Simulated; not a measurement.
# Sn4Ga2Mo10, r2SCAN: a self-consistent calculation at fixed positions

Program: an electronic-structure code (development build), plane waves with its own PAW datasets. The cell is a known structure type with other elements put in, at an estimated volume. It was generated, and needn't be a real material.

## Input

Lengths are in Å, energies in eV and positions fractional. Keys for the starting density, mixing and convergence are left out.

```yaml
crystal:
  lattice:
    - [0.0, 0.0, 5.2043]
    - [5.320911, -5.320911, 2.60215]
    - [5.320911, 5.320911, -2.60215]
  atoms:
    - { symbol: Sn, position: [0.668, 0.5, 0.836] }
    - { symbol: Sn, position: [0.168, 0.164, 0.5] }
    - { symbol: Sn, position: [0.332, 0.5, 0.164] }
    - { symbol: Sn, position: [0.832, 0.836, 0.5] }
    - { symbol: Ga, position: [0.25, 0.0, 0.0] }
    - { symbol: Ga, position: [0.75, 0.0, 0.0] }
    - { symbol: Mo, position: [0.75, 0.5, 0.5] }
    - { symbol: Mo, position: [0.25, 0.5, 0.5] }
    - { symbol: Mo, position: [0.2204, 0.852, 0.2928] }
    - { symbol: Mo, position: [0.0724, 0.7072, 0.852] }
    - { symbol: Mo, position: [0.7796, 0.148, 0.7072] }
    - { symbol: Mo, position: [0.9276, 0.2928, 0.148] }
    - { symbol: Mo, position: [0.2796, 0.2928, 0.852] }
    - { symbol: Mo, position: [0.4276, 0.852, 0.7072] }
    - { symbol: Mo, position: [0.7204, 0.7072, 0.148] }
    - { symbol: Mo, position: [0.5724, 0.148, 0.2928] }
kpoints:
  mp_grid: { grid: [4, 3, 3], shift: [0.0, 0.0, 0.0] }
magnetization:
  spin_polarized: false
scf:
  occupations: { method: fermi_dirac }
  lower_state_search: "off"
hamiltonian:
  pseudopotentials: { kind: paw }
  xc: r2scan
basis:
  ecutwfc: 500
```

## Result

- Free energy: -81406.8975 eV per cell, -5087.9311 eV per atom (its zero depends on the PAW datasets)
- Energy extrapolated to zero smearing: -81406.6545 eV per cell
- Valence electrons: 222
- k-points at the start of the run: 14
- Spin: not polarised

Electrons near each atom are the smooth valence density's integral over a sphere (radii in Å: Sn 1.40, Ga 1.40, Mo 1.40). The spheres may overlap, only waves up to 11 Å⁻¹ are summed, and the values aren't ionic charges.

| Atom | Electrons |
|---|---|
| Sn 1 | 12.52 |
| Sn 2 | 12.52 |
| Sn 3 | 12.52 |
| Sn 4 | 12.52 |
| Ga 5 | 12.38 |
| Ga 6 | 12.38 |
| Mo 7 | 12.61 |
| Mo 8 | 12.61 |
| Mo 9 | 12.39 |
| Mo 10 | 12.39 |
| Mo 11 | 12.39 |
| Mo 12 | 12.39 |
| Mo 13 | 12.39 |
| Mo 14 | 12.39 |
| Mo 15 | 12.39 |
| Mo 16 | 12.39 |

Long-wave Fourier components of the smooth valence density, as its integral over the cell times exp(-iG·r), in electrons:

| h k l | d, Å | Re | Im |
|---|---|---|---|
| 0 0 1 | 7.525 | 3.51 | 0.00 |
| 0 1 0 | 7.525 | 3.51 | 0.00 |
| 0 1 1 | 5.321 | 7.47 | 0.00 |
| 0 1 -1 | 5.321 | 7.47 | 0.00 |
| 0 0 2 | 3.763 | 6.34 | 0.00 |
| 0 2 0 | 3.763 | 6.34 | 0.00 |
| 1 0 1 | 3.512 | -5.59 | 0.00 |
| 1 0 -2 | 3.512 | 5.59 | 0.00 |
| 1 1 1 | 3.512 | 5.59 | 0.00 |
| 1 1 -2 | 3.512 | -5.59 | 0.00 |
| 1 2 0 | 3.512 | -5.59 | 0.00 |
| 1 2 -1 | 3.512 | 5.59 | 0.00 |
| 1 -1 0 | 3.512 | 5.59 | 0.00 |
| 1 -1 -1 | 3.512 | -5.59 | 0.00 |

This state isn't known to be the ground state.
